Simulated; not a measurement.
# H2F4, r2SCAN: a self-consistent calculation at fixed positions

Program: an electronic-structure code (development build), plane waves with its own PAW datasets. The cell is a known structure type with other elements put in, then strained and with its atoms displaced. It was generated, and needn't be a real material.

## Input

Lengths are in Å, energies in eV and positions fractional. Keys for the starting density, mixing and convergence are left out.

```yaml
crystal:
  lattice:
    - [4.661134, 0.010047, -0.048409]
    - [0.010047, 4.618699, -0.071852]
    - [-0.027591, -0.040953, 2.552979]
  atoms:
    - { symbol: H, position: [0.001232, 0.005534, 0.986749] }
    - { symbol: H, position: [0.507735, 0.502423, 0.521469] }
    - { symbol: F, position: [0.288974, 0.303219, 0.997988] }
    - { symbol: F, position: [0.201016, 0.791917, 0.495096] }
    - { symbol: F, position: [0.688011, 0.693654, 0.009941] }
    - { symbol: F, position: [0.810456, 0.22631, 0.50401] }
kpoints:
  mp_grid: { grid: [4, 4, 7], shift: [0.5, 0.0, 0.0] }
magnetization:
  spin_polarized: false
scf:
  occupations: { method: fermi_dirac }
  lower_state_search: "off"
hamiltonian:
  pseudopotentials: { kind: paw }
  xc: r2scan
total_charge: -2
basis:
  ecutwfc: 500
```

## Result

- Free energy: -3261.4635 eV per cell, -543.5773 eV per atom (its zero depends on the PAW datasets)
- Energy extrapolated to zero smearing: -3261.4635 eV per cell
- Valence electrons: 32
- k-points at the start of the run: 56
- Spin: not polarised

Electrons near each atom are the smooth valence density's integral over a sphere (radii in Å: H 0.66, F 0.96). The spheres may overlap, only waves up to 11 Å⁻¹ are summed, and the values aren't ionic charges.

| Atom | Electrons |
|---|---|
| H 1 | 0.32 |
| H 2 | 0.33 |
| F 3 | 6.73 |
| F 4 | 6.72 |
| F 5 | 6.73 |
| F 6 | 6.72 |

Long-wave Fourier components of the smooth valence density, as its integral over the cell times exp(-iG·r), in electrons:

| h k l | d, Å | Re | Im |
|---|---|---|---|
| 1 0 0 | 4.660 | 0.34 | -0.45 |
| 0 1 0 | 4.617 | -1.71 | -0.23 |
| 1 1 0 | 3.286 | 3.16 | -1.85 |
| 1 -1 0 | 3.274 | 2.53 | 0.50 |
| 0 0 1 | 2.552 | 0.01 | -0.20 |
| 2 0 0 | 2.330 | -14.0 | -0.60 |
| 0 2 0 | 2.308 | -15.0 | 0.79 |
| 0 1 -1 | 2.264 | -4.96 | 0.00 |
| 1 0 -1 | 2.258 | -5.43 | -0.20 |
| 1 0 1 | 2.219 | -5.20 | -0.04 |
| 0 1 1 | 2.204 | -3.75 | 0.09 |
| 2 1 0 | 2.083 | 10.7 | 0.60 |
| 2 -1 0 | 2.077 | -8.93 | -0.21 |
| 1 2 0 | 2.072 | 7.63 | 0.56 |

This state isn't known to be the ground state.
